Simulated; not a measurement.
# SbK2Cl6, a composed functional: a self-consistent calculation at fixed positions

Program: an electronic-structure code (development build), plane waves with its own PAW datasets. The cell is a known structure type with other elements put in, then strained and with its atoms displaced. It was generated, and needn't be a real material.

## Input

Lengths are in Å, energies in eV and positions fractional. Keys for the starting density, mixing and convergence are left out.

```yaml
crystal:
  lattice:
    - [0.00127, 7.340262, -0.006889]
    - [7.357652, 0.00127, -0.010481]
    - [3.686872, 3.675637, -5.207654]
  atoms:
    - { symbol: Sb, position: [0.020721, 0.000583, 0.973033] }
    - { symbol: K, position: [0.285651, 0.795052, 0.450926] }
    - { symbol: K, position: [0.763686, 0.290327, 0.504942] }
    - { symbol: Cl, position: [0.241171, 0.244524, 0.510233] }
    - { symbol: Cl, position: [0.716519, 0.763181, 0.532155] }
    - { symbol: Cl, position: [0.252849, 0.270766, 0.980603] }
    - { symbol: Cl, position: [0.199683, 0.725419, 0.046362] }
    - { symbol: Cl, position: [0.704353, 0.716657, 0.001422] }
    - { symbol: Cl, position: [0.763016, 0.253635, 0.977509] }
kpoints:
  mp_grid: { grid: [3, 3, 4], shift: [0.0, 0.5, 0.5] }
magnetization:
  spin_polarized: false
scf:
  occupations: { method: fermi_dirac }
  lower_state_search: "off"
hamiltonian:
  pseudopotentials: { kind: paw }
  xc: { exchange: { pbe: 0.25, rpw86: 0.75 }, correlation: pbesol }
basis:
  ecutwfc: 420
```

## Result

- Free energy: -16216.2963 eV per cell, -1801.8107 eV per atom (its zero depends on the PAW datasets)
- Energy extrapolated to zero smearing: -16216.2438 eV per cell
- Valence electrons: 75
- k-points at the start of the run: 18
- Spin: not polarised

Electrons near each atom are the smooth valence density's integral over a sphere (radii in Å: Sb 1.40, K 1.40, Cl 1.28). The spheres may overlap, only waves up to 11 Å⁻¹ are summed, and the values aren't ionic charges.

| Atom | Electrons |
|---|---|
| Sb 1 | 12.86 |
| K 2 | 7.77 |
| K 3 | 7.77 |
| Cl 4 | 6.19 |
| Cl 5 | 6.10 |
| Cl 6 | 6.13 |
| Cl 7 | 6.21 |
| Cl 8 | 6.09 |
| Cl 9 | 6.15 |

Long-wave Fourier components of the smooth valence density, as its integral over the cell times exp(-iG·r), in electrons:

| h k l | d, Å | Re | Im |
|---|---|---|---|
| 0 1 1 | 6.014 | 13.4 | 1.70 |
| 1 0 1 | 6.002 | 9.91 | 0.33 |
| 0 1 0 | 5.998 | 10.4 | -0.19 |
| 1 0 0 | 5.991 | 11.0 | -1.26 |
| 0 0 1 | 5.199 | 9.10 | 1.41 |
| 1 1 1 | 5.197 | 10.2 | 2.79 |
| 1 -1 0 | 5.196 | 9.00 | -0.82 |
| 1 1 2 | 3.682 | 12.6 | -0.39 |
| 0 2 1 | 3.679 | 11.7 | -6.14 |
| 1 -1 -1 | 3.676 | 13.2 | -6.45 |
| 1 -1 1 | 3.674 | 12.3 | 4.66 |
| 2 0 1 | 3.670 | 13.4 | -5.93 |
| 1 1 0 | 3.670 | 11.7 | -7.07 |
| 1 2 2 | 3.139 | 8.25 | 3.92 |

This state isn't known to be the ground state.
